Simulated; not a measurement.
# B10, a composed functional: a self-consistent calculation at fixed positions

Program: an electronic-structure code (development build), plane waves with its own PAW datasets. The cell is a slab in vacuum. It was generated, and needn't be a real material.

## Input

Lengths are in Å, energies in eV and positions fractional. Keys for the starting density, mixing and convergence are left out.

```yaml
crystal:
  lattice:
    - [2.029072, 0.0, 0.0]
    - [-0.000848, -3.604203, 0.0]
    - [0.0, 0.0, 24.42116127]
  atoms:
    - { symbol: B, position: [0.561942, 0.21986, 0.3480588] }
    - { symbol: B, position: [0.054162, 0.246698, 0.41742849] }
    - { symbol: B, position: [0.50255, 0.267015, 0.48592822] }
    - { symbol: B, position: [0.036626, 0.18802, 0.55514264] }
    - { symbol: B, position: [0.562733, 0.222552, 0.62599563] }
    - { symbol: B, position: [0.93621, 0.782252, 0.36413656] }
    - { symbol: B, position: [0.487272, 0.717418, 0.44334743] }
    - { symbol: B, position: [0.051164, 0.754137, 0.50819189] }
    - { symbol: B, position: [0.5317, 0.72092, 0.57877849] }
    - { symbol: B, position: [0.995495, 0.721103, 0.6519412] }
kpoints:
  mp_grid: { grid: [9, 5, 1], shift: [0.5, 0.0, 0.0] }
magnetization:
  spin_polarized: false
scf:
  occupations: { method: fermi_dirac }
  lower_state_search: "off"
hamiltonian:
  pseudopotentials: { kind: paw }
  xc: { exchange: r2scan, correlation: pbe }
efield:
  axis: 3
  dipole_correction: true
basis:
  ecutwfc: 500
```

## Result

- Free energy: -1548.9768 eV per cell, -154.8977 eV per atom (its zero depends on the PAW datasets)
- Energy extrapolated to zero smearing: -1548.9256 eV per cell
- Valence electrons: 30
- k-points at the start of the run: 23
- Spin: not polarised

Electrons near each atom are the smooth valence density's integral over a sphere (radii in Å: B 1.15). The spheres may overlap, only waves up to 11 Å⁻¹ are summed, and the values aren't ionic charges.

| Atom | Electrons |
|---|---|
| B 1 | 2.89 |
| B 2 | 3.13 |
| B 3 | 3.23 |
| B 4 | 3.15 |
| B 5 | 2.85 |
| B 6 | 2.83 |
| B 7 | 3.17 |
| B 8 | 3.28 |
| B 9 | 3.10 |
| B 10 | 2.65 |

Long-wave Fourier components of the smooth valence density, as its integral over the cell times exp(-iG·r), in electrons:

| h k l | d, Å | Re | Im |
|---|---|---|---|
| 0 0 1 | 24.421 | -24.1 | -0.32 |
| 0 0 2 | 12.211 | 10.7 | 0.30 |
| 0 0 3 | 8.140 | 1.16 | 0.04 |
| 0 0 4 | 6.105 | -5.20 | -0.33 |
| 0 0 5 | 4.884 | 2.42 | 0.24 |
| 0 0 6 | 4.070 | 1.79 | 0.21 |
| 0 1 0 | 3.604 | 0.53 | 0.05 |
| 0 1 1 | 3.566 | -1.38 | -0.37 |
| 0 1 -1 | 3.566 | 0.70 | 0.36 |
| 0 0 7 | 3.489 | -3.07 | -0.68 |
| 0 1 2 | 3.457 | 0.94 | 0.20 |
| 0 1 -2 | 3.457 | -1.15 | -0.28 |
| 0 1 3 | 3.296 | 0.35 | 0.34 |
| 0 1 -3 | 3.296 | 0.59 | -0.41 |

This state isn't known to be the ground state.
